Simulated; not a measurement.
# CrB2V2, a composed functional: a self-consistent calculation at fixed positions

Program: an electronic-structure code (development build), plane waves with its own PAW datasets. The cell is a known structure type with other elements put in, at an estimated volume. It was generated, and needn't be a real material.

## Input

Lengths are in Å, energies in eV and positions fractional. Keys for the starting density, mixing and convergence are left out.

```yaml
crystal:
  lattice:
    - [2.96727113, 0.0, 0.0]
    - [1.48363607, -5.6066513, 0.0]
    - [0.0, 0.0, -2.91854488]
  atoms:
    - { symbol: Cr, position: [0.0, 0.0, 0.0] }
    - { symbol: B, position: [0.22, 0.56, 0.0] }
    - { symbol: B, position: [0.78, 0.44, 0.0] }
    - { symbol: V, position: [0.352, 0.296, 0.5] }
    - { symbol: V, position: [0.648, 0.704, 0.5] }
kpoints:
  mp_grid: { grid: [6, 3, 6], shift: [0.0, 0.0, 0.0] }
magnetization:
  spin_polarized: false
scf:
  occupations: { method: fermi_dirac }
  lower_state_search: "off"
hamiltonian:
  pseudopotentials: { kind: paw }
  xc: { exchange: r2scan, correlation: pbe }
basis:
  ecutwfc: 500
```

## Result

- Free energy: -9531.2224 eV per cell, -1906.2445 eV per atom (its zero depends on the PAW datasets)
- Energy extrapolated to zero smearing: -9531.1891 eV per cell
- Valence electrons: 46
- k-points at the start of the run: 40
- Spin: not polarised

Electrons near each atom are the smooth valence density's integral over a sphere (radii in Å: Cr 1.40, B 1.15, V 1.40). The spheres may overlap, only waves up to 11 Å⁻¹ are summed, and the values aren't ionic charges.

| Atom | Electrons |
|---|---|
| Cr 1 | 13.52 |
| B 2 | 3.82 |
| B 3 | 3.82 |
| V 4 | 12.95 |
| V 5 | 12.95 |

Long-wave Fourier components of the smooth valence density, as its integral over the cell times exp(-iG·r), in electrons:

| h k l | d, Å | Re | Im |
|---|---|---|---|
| 0 1 0 | 5.607 | 1.40 | 0.00 |
| 0 0 1 | 2.918 | -4.42 | 0.00 |
| 1 0 0 | 2.869 | -0.06 | 0.00 |
| 1 1 0 | 2.869 | -0.06 | 0.00 |
| 0 2 0 | 2.803 | -2.37 | 0.00 |
| 0 1 1 | 2.589 | 10.5 | 0.00 |
| 0 1 -1 | 2.589 | 10.5 | 0.00 |
| 1 -1 0 | 2.324 | 19.2 | 0.00 |
| 1 2 0 | 2.324 | 19.2 | 0.00 |
| 1 0 1 | 2.046 | 13.8 | 0.00 |
| 1 0 -1 | 2.046 | 13.8 | 0.00 |
| 1 1 1 | 2.046 | 13.8 | 0.00 |
| 1 1 -1 | 2.046 | 13.8 | 0.00 |
| 0 2 1 | 2.022 | 16.9 | 0.00 |

This state isn't known to be the ground state.
